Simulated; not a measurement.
# Sr2CuO2Cl2, PBE +U: a self-consistent calculation at fixed positions

Program: an electronic-structure code (development build), plane waves with its own PAW datasets. The cell is strained, with displaced atoms. It was generated, and needn't be a real material.

## Input

Lengths are in Å, energies in eV and positions fractional. Keys for the starting density, mixing and convergence are left out.

```yaml
crystal:
  lattice:
    - [0.021495, 4.016279, 0.005986]
    - [4.001616, 0.021495, 0.014416]
    - [1.983235, 2.007128, -7.879498]
  atoms:
    - { symbol: Sr, position: [0.441255, 0.403941, 0.225464] }
    - { symbol: Sr, position: [0.605231, 0.589825, 0.788727] }
    - { symbol: Cu, position: [0.951018, 0.007678, 0.000856], spin: 1.0 }
    - { symbol: O, position: [0.446091, 0.974033, 0.997481] }
    - { symbol: O, position: [0.04539, 0.46856, 0.990993] }
    - { symbol: Cl, position: [0.168906, 0.138393, 0.635359] }
    - { symbol: Cl, position: [0.818872, 0.811821, 0.36905] }
kpoints:
  mp_grid: { grid: [5, 5, 3], shift: [0.0, 0.0, 0.5] }
magnetization:
  spin_polarized: true
scf:
  occupations: { method: fermi_dirac }
hamiltonian:
  pseudopotentials: { kind: paw }
  xc: pbe
  hubbard:
    projectors: all-electron-ortho-atomic
    sites: [{ species: Cu, l: d, u_eff: 6.75 }]
basis:
  ecutwfc: 420
```

## Result

- Free energy: -17015.0802 eV per cell, -2430.7257 eV per atom (its zero depends on the PAW datasets)
- Energy extrapolated to zero smearing: -17015.0652 eV per cell
- Valence electrons: 65
- k-points at the start of the run: 38
- Spin: collinear
- Total spin moment of the cell: about 0.7 μB

Electrons near each atom are the smooth valence density's integral over a sphere (radii in Å: Sr 1.40, Cu 1.40, O 0.95, Cl 1.28). The spheres may overlap, only waves up to 11 Å⁻¹ are summed, and the values aren't ionic charges. The spin moments are the program's own, from other spheres that don't overlap.

| Atom | Electrons | Spin moment, μB |
|---|---|---|
| Sr 1 | 8.05 | 0.00 |
| Sr 2 | 8.07 | 0.00 |
| Cu 3 | 18.93 | 0.36 |
| O 4 | 5.62 | 0.11 |
| O 5 | 5.62 | 0.12 |
| Cl 6 | 6.26 | 0.00 |
| Cl 7 | 6.26 | 0.00 |

Eigenvalues of the Hubbard occupation matrices (spin up; spin down):

- Cu 3 3d: 0.96 0.98 1.00 1.00 1.00; 0.63 0.98 0.99 1.00 1.00

Long-wave Fourier components of the smooth valence density, as the integral over the cell of the density times exp(-iG·r), in electrons:

| h k l | d, Å | Re | Im |
|---|---|---|---|
| 0 0 1 | 7.889 | 24.7 | 0.33 |
| 0 0 2 | 3.945 | 14.3 | 1.58 |
| 1 0 0 | 3.895 | 9.20 | 3.38 |
| 1 0 1 | 3.889 | 11.0 | 3.38 |
| 0 1 0 | 3.885 | 10.8 | -0.36 |
| 0 1 1 | 3.872 | 10.2 | -0.64 |
| 1 0 -1 | 3.196 | 9.71 | 0.84 |
| 0 1 -1 | 3.196 | 11.1 | -1.63 |
| 1 0 2 | 3.188 | 13.1 | 0.32 |
| 0 1 2 | 3.174 | 13.5 | -2.73 |
| 1 1 1 | 2.850 | 20.2 | 1.29 |
| 1 -1 0 | 2.820 | 20.0 | 4.03 |
| 1 1 0 | 2.687 | 6.06 | 0.83 |
| 1 1 2 | 2.674 | 0.42 | 0.52 |

This state isn't known to be the ground state.
